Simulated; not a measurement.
# KSe, PBE: a self-consistent calculation at fixed positions

Program: an electronic-structure code (development build), plane waves with its own PAW datasets. The system is an isolated atom, molecule or cluster in a periodic box.

## Input

Lengths are in Å, energies in eV and positions fractional. Keys for the starting density, mixing and convergence are left out.

```yaml
crystal:
  lattice:
    - [8.441673, 0.0, 0.0]
    - [0.0, 10.24445, 0.0]
    - [0.0, 0.0, 10.141379]
  atoms:
    - { symbol: K, position: [0.988618, 0.397691, 0.858244] }
    - { symbol: Se, position: [0.783244, 0.042618, 0.024289] }
kpoints:
  mp_grid: { grid: [1, 1, 1], shift: [0.0, 0.0, 0.0] }
magnetization:
  spin_polarized: false
scf:
  occupations: { method: fermi_dirac }
  lower_state_search: "off"
hamiltonian:
  pseudopotentials: { kind: paw }
  xc: pbe
basis:
  ecutwfc: 420
```

## Result

- Free energy: -7005.0890 eV per cell, -3502.5445 eV per atom (its zero depends on the PAW datasets)
- Energy extrapolated to zero smearing: -7004.9604 eV per cell
- Valence electrons: 25
- k-points at the start of the run: 1
- Spin: not polarised

Electrons near each atom are the smooth valence density's integral over a sphere (radii in Å: K 1.40, Se 1.40). The spheres may overlap, only waves up to 11 Å⁻¹ are summed, and the values aren't ionic charges.

| Atom | Electrons |
|---|---|
| K 1 | 7.75 |
| Se 2 | 14.65 |

Long-wave Fourier components of the smooth valence density, as its integral over the cell times exp(-iG·r), in electrons:

| h k l | d, Å | Re | Im |
|---|---|---|---|
| 0 1 0 | 10.244 | 9.12 | -9.03 |
| 0 0 1 | 10.141 | 20.7 | 3.70 |
| 1 0 0 | 8.442 | 10.9 | 15.8 |
| 0 1 1 | 7.207 | 13.6 | -13.7 |
| 0 1 -1 | 7.207 | 7.81 | -0.07 |
| 1 1 0 | 6.515 | 1.42 | 8.34 |
| 1 -1 0 | 6.515 | -7.08 | 18.9 |
| 1 0 1 | 6.488 | 9.46 | 20.0 |
| 1 0 -1 | 6.488 | 5.94 | 9.52 |
| 1 1 1 | 5.481 | 8.69 | 4.48 |
| 1 1 -1 | 5.481 | -2.25 | 14.6 |
| 1 -1 1 | 5.481 | -5.40 | 12.0 |
| 1 -1 -1 | 5.481 | -3.75 | 20.9 |
| 0 2 0 | 5.122 | 13.8 | -0.57 |

This state isn't known to be the ground state.
